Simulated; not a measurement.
# BaAg2Hf2, r2SCAN: a self-consistent calculation at fixed positions

Program: an electronic-structure code (development build), plane waves with its own PAW datasets. The cell is a known structure type with other elements put in, at an estimated volume, with no exact symmetry. It was generated, and needn't be a real material.

## Input

Lengths are in Å, energies in eV and positions fractional. Keys for the starting density, mixing and convergence are left out.

```yaml
crystal:
  lattice:
    - [-0.01481956, 4.74700377, -0.03309576]
    - [4.74973473, -0.01481956, -0.02913093]
    - [2.40182735, 2.40513866, -5.4758402]
  atoms:
    - { symbol: Ba, position: [0.010312, 0.022985, 0.989976] }
    - { symbol: Ag, position: [0.727609, 0.249728, 0.519156] }
    - { symbol: Ag, position: [0.268697, 0.755947, 0.475286] }
    - { symbol: Hf, position: [0.338961, 0.378204, 0.251932] }
    - { symbol: Hf, position: [0.627687, 0.621263, 0.739754] }
kpoints:
  mp_grid: { grid: [4, 4, 4], shift: [0.5, 0.5, 0.0] }
magnetization:
  spin_polarized: false
scf:
  occupations: { method: fermi_dirac, width: 0.0112 }
  lower_state_search: "off"
hamiltonian:
  pseudopotentials: { kind: paw }
  xc: r2scan
basis:
  ecutwfc: 500
```

## Result

- Free energy: -52635.3416 eV per cell, -10527.0683 eV per atom (its zero depends on the PAW datasets)
- Energy extrapolated to zero smearing: -52635.3407 eV per cell
- Valence electrons: 100
- k-points at the start of the run: 32
- Spin: not polarised

Electrons near each atom are the smooth valence density's integral over a sphere (radii in Å: Ba 1.40, Ag 1.40, Hf 1.40). The spheres may overlap, only waves up to 11 Å⁻¹ are summed, and the values aren't ionic charges.

| Atom | Electrons |
|---|---|
| Ba 1 | 7.43 |
| Ag 2 | 18.35 |
| Ag 3 | 18.33 |
| Hf 4 | 24.01 |
| Hf 5 | 24.02 |

Long-wave Fourier components of the smooth valence density, as its integral over the cell times exp(-iG·r), in electrons:

| h k l | d, Å | Re | Im |
|---|---|---|---|
| 0 0 1 | 5.444 | -27.6 | -0.17 |
| 1 0 1 | 4.374 | -26.4 | -4.21 |
| 0 1 1 | 4.373 | -18.6 | -1.25 |
| 0 1 0 | 4.333 | -24.1 | -0.87 |
| 1 0 0 | 4.329 | -24.1 | -3.11 |
| 1 -1 0 | 3.368 | 13.7 | 3.33 |
| 1 1 1 | 3.347 | 13.6 | 4.04 |
| 1 0 2 | 2.903 | 29.3 | 3.91 |
| 0 1 2 | 2.901 | 22.9 | 1.24 |
| 1 1 2 | 2.875 | 28.1 | 0.58 |
| 0 1 -1 | 2.866 | 23.3 | -1.10 |
| 1 -1 1 | 2.866 | 30.8 | 2.03 |
| 1 0 -1 | 2.864 | 36.5 | 1.68 |
| 1 -1 -1 | 2.863 | 20.6 | -0.13 |

This state isn't known to be the ground state.
